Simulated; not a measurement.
# Ir2In4, PBE: a self-consistent calculation at fixed positions

Program: an electronic-structure code (development build), plane waves with its own PAW datasets. The cell is a known structure type with other elements put in, then strained and with its atoms displaced. It was generated, and needn't be a real material.

## Input

Lengths are in Å, energies in eV and positions fractional. Keys for the starting density, mixing and convergence are left out.

```yaml
crystal:
  lattice:
    - [5.583412, -0.017866, 0.022847]
    - [-0.017866, 5.683218, -0.020582]
    - [0.015616, -0.014068, 3.895395]
  atoms:
    - { symbol: Ir, position: [0.005111, 0.950479, 0.065259] }
    - { symbol: Ir, position: [0.491037, 0.472688, 0.471221] }
    - { symbol: In, position: [0.322771, 0.3234, 0.94338] }
    - { symbol: In, position: [0.216195, 0.763205, 0.452114] }
    - { symbol: In, position: [0.651594, 0.765746, 0.98907] }
    - { symbol: In, position: [0.793219, 0.199037, 0.480487] }
kpoints:
  mp_grid: { grid: [3, 3, 5], shift: [0.0, 0.0, 0.5] }
magnetization:
  spin_polarized: false
scf:
  occupations: { method: fermi_dirac }
  lower_state_search: "off"
hamiltonian:
  pseudopotentials: { kind: paw }
  xc: pbe
basis:
  ecutwfc: 420
```

## Result

- Free energy: -46255.0339 eV per cell, -7709.1723 eV per atom (its zero depends on the PAW datasets)
- Energy extrapolated to zero smearing: -46254.9930 eV per cell
- Valence electrons: 86
- k-points at the start of the run: 23
- Spin: not polarised

Electrons near each atom are the smooth valence density's integral over a sphere (radii in Å: Ir 1.40, In 1.40). The spheres may overlap, only waves up to 11 Å⁻¹ are summed, and the values aren't ionic charges.

| Atom | Electrons |
|---|---|
| Ir 1 | 16.60 |
| Ir 2 | 16.87 |
| In 3 | 12.04 |
| In 4 | 12.25 |
| In 5 | 11.90 |
| In 6 | 11.87 |

Long-wave Fourier components of the smooth valence density, as the integral over the cell of the density times exp(-iG·r), in electrons:

| h k l | d, Å | Re | Im |
|---|---|---|---|
| 0 1 0 | 5.683 | 0.06 | 3.57 |
| 1 0 0 | 5.583 | -5.84 | -2.32 |
| 1 -1 0 | 3.995 | 24.1 | 2.91 |
| 1 1 0 | 3.970 | 29.0 | 10.7 |
| 0 0 1 | 3.895 | -1.00 | -7.25 |
| 0 1 -1 | 3.224 | 9.74 | 9.93 |
| 1 0 1 | 3.207 | 9.12 | -4.79 |
| 0 1 1 | 3.202 | 18.4 | 2.05 |
| 1 0 -1 | 3.183 | 8.18 | 4.64 |
| 0 2 0 | 2.841 | -7.68 | 12.8 |
| 1 -1 1 | 2.804 | 21.2 | 1.28 |
| 2 0 0 | 2.792 | -0.70 | 0.26 |
| 1 1 1 | 2.781 | -24.4 | -9.18 |
| 1 1 -1 | 2.780 | -24.4 | 10.8 |

This state isn't known to be the ground state.
